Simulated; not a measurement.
# C31, PBE: a self-consistent calculation at fixed positions

Program: an electronic-structure code (development build), plane waves with its own PAW datasets. The cell is a crystal's, with a point defect. It was generated, and needn't be a real material.

## Input

Lengths are in Å, energies in eV and positions fractional. Keys for the starting density, mixing and convergence are left out.

```yaml
crystal:
  lattice:
    - [-3.60167655, 3.60167655, 3.60167655]
    - [3.60167655, -3.60167655, 3.60167655]
    - [3.60167655, 3.60167655, -3.60167655]
  atoms:
    - { symbol: C, position: [0.0, 0.0, 0.994256422], spin: 0.25 }
    - { symbol: C, position: [0.0, 0.244256422, 0.75], spin: 0.25 }
    - { symbol: C, position: [0.0, 0.5, 0.5] }
    - { symbol: C, position: [0.0, 0.75, 0.25] }
    - { symbol: C, position: [0.244256422, 0.0, 0.75], spin: 0.25 }
    - { symbol: C, position: [0.25, 0.25, 0.5] }
    - { symbol: C, position: [0.25, 0.5, 0.25] }
    - { symbol: C, position: [0.25, 0.75, 0.0] }
    - { symbol: C, position: [0.5, 0.0, 0.5] }
    - { symbol: C, position: [0.5, 0.25, 0.25] }
    - { symbol: C, position: [0.5, 0.5, 0.0] }
    - { symbol: C, position: [0.5, 0.75, 0.75] }
    - { symbol: C, position: [0.75, 0.0, 0.25] }
    - { symbol: C, position: [0.75, 0.25, 0.0] }
    - { symbol: C, position: [0.75, 0.5, 0.75] }
    - { symbol: C, position: [0.755743578, 0.755743578, 0.505743578], spin: 0.25 }
    - { symbol: C, position: [0.25, 0.25, 0.25] }
    - { symbol: C, position: [0.25, 0.5, 0.0] }
    - { symbol: C, position: [0.25, 0.75, 0.75] }
    - { symbol: C, position: [0.25, 0.0, 0.5] }
    - { symbol: C, position: [0.5, 0.25, 0.0] }
    - { symbol: C, position: [0.5, 0.5, 0.75] }
    - { symbol: C, position: [0.5, 0.75, 0.5] }
    - { symbol: C, position: [0.5, 0.0, 0.25] }
    - { symbol: C, position: [0.75, 0.25, 0.75] }
    - { symbol: C, position: [0.75, 0.5, 0.5] }
    - { symbol: C, position: [0.75, 0.75, 0.25] }
    - { symbol: C, position: [0.75, 0.0, 0.0] }
    - { symbol: C, position: [0.0, 0.25, 0.5] }
    - { symbol: C, position: [0.0, 0.5, 0.25] }
    - { symbol: C, position: [0.0, 0.75, 0.0] }
kpoints:
  mp_grid: { grid: [4, 4, 4], shift: [0.0, 0.0, 0.0] }
magnetization:
  spin_polarized: true
scf:
  occupations: { method: gaussian, width: 0.0107 }
hamiltonian:
  pseudopotentials: { kind: paw }
  xc: pbe
basis:
  ecutwfc: 420
total_charge: 3
```

## Result

- Free energy: -7803.6824 eV per cell, -251.7317 eV per atom (its zero depends on the PAW datasets)
- Energy extrapolated to zero smearing: -7803.6821 eV per cell
- Valence electrons: 121
- k-points at the start of the run: 8
- Spin: collinear, with every site's spin moment under 0.01 μB

Electrons near each atom are the smooth valence density's integral over a sphere (radii in Å: C 1.06). The spheres may overlap, only waves up to 11 Å⁻¹ are summed, and the values aren't ionic charges.

| Atom | Electrons |
|---|---|
| C 1 | 4.03 |
| C 2 | 4.03 |
| C 3 | 4.51 |
| C 4 | 4.51 |
| C 5 | 4.03 |
| C 6 | 4.51 |
| C 7 | 4.51 |
| C 8 | 4.51 |
| C 9 | 4.51 |
| C 10 | 4.51 |
| C 11 | 4.51 |
| C 12 | 4.51 |
| C 13 | 4.51 |
| C 14 | 4.51 |
| C 15 | 4.51 |
| C 16 | 4.03 |
| C 17 | 4.50 |
| C 18 | 4.50 |
| C 19 | 4.50 |
| C 20 | 4.50 |
| C 21 | 4.50 |
| C 22 | 4.52 |
| C 23 | 4.50 |
| C 24 | 4.52 |
| C 25 | 4.50 |
| C 26 | 4.50 |
| C 27 | 4.50 |
| C 28 | 4.50 |
| C 29 | 4.50 |
| C 30 | 4.52 |
| C 31 | 4.50 |

Long-wave Fourier components of the smooth valence density, as its integral over the cell times exp(-iG·r), in electrons:

| h k l | d, Å | Re | Im |
|---|---|---|---|
| 0 0 1 | 5.093 | 0.00 | -3.13 |
| 0 1 0 | 5.093 | -3.13 | 0.00 |
| 0 1 -1 | 5.093 | 0.00 | 3.13 |
| 1 0 0 | 5.093 | -3.13 | 0.00 |
| 1 0 -1 | 5.093 | 0.00 | 3.13 |
| 1 -1 0 | 5.093 | -3.13 | 0.00 |
| 1 1 -1 | 3.602 | 0.00 | 2.38 |
| 1 -1 1 | 3.602 | 0.00 | -2.38 |
| 1 -1 -1 | 3.602 | 0.00 | 2.38 |
| 0 1 1 | 2.941 | -0.33 | -2.19 |
| 0 1 -2 | 2.941 | 2.19 | -0.33 |
| 0 2 -1 | 2.941 | -0.33 | 2.19 |
| 1 0 1 | 2.941 | -0.33 | -2.19 |
| 1 0 -2 | 2.941 | 2.19 | -0.33 |

This state isn't known to be the ground state.
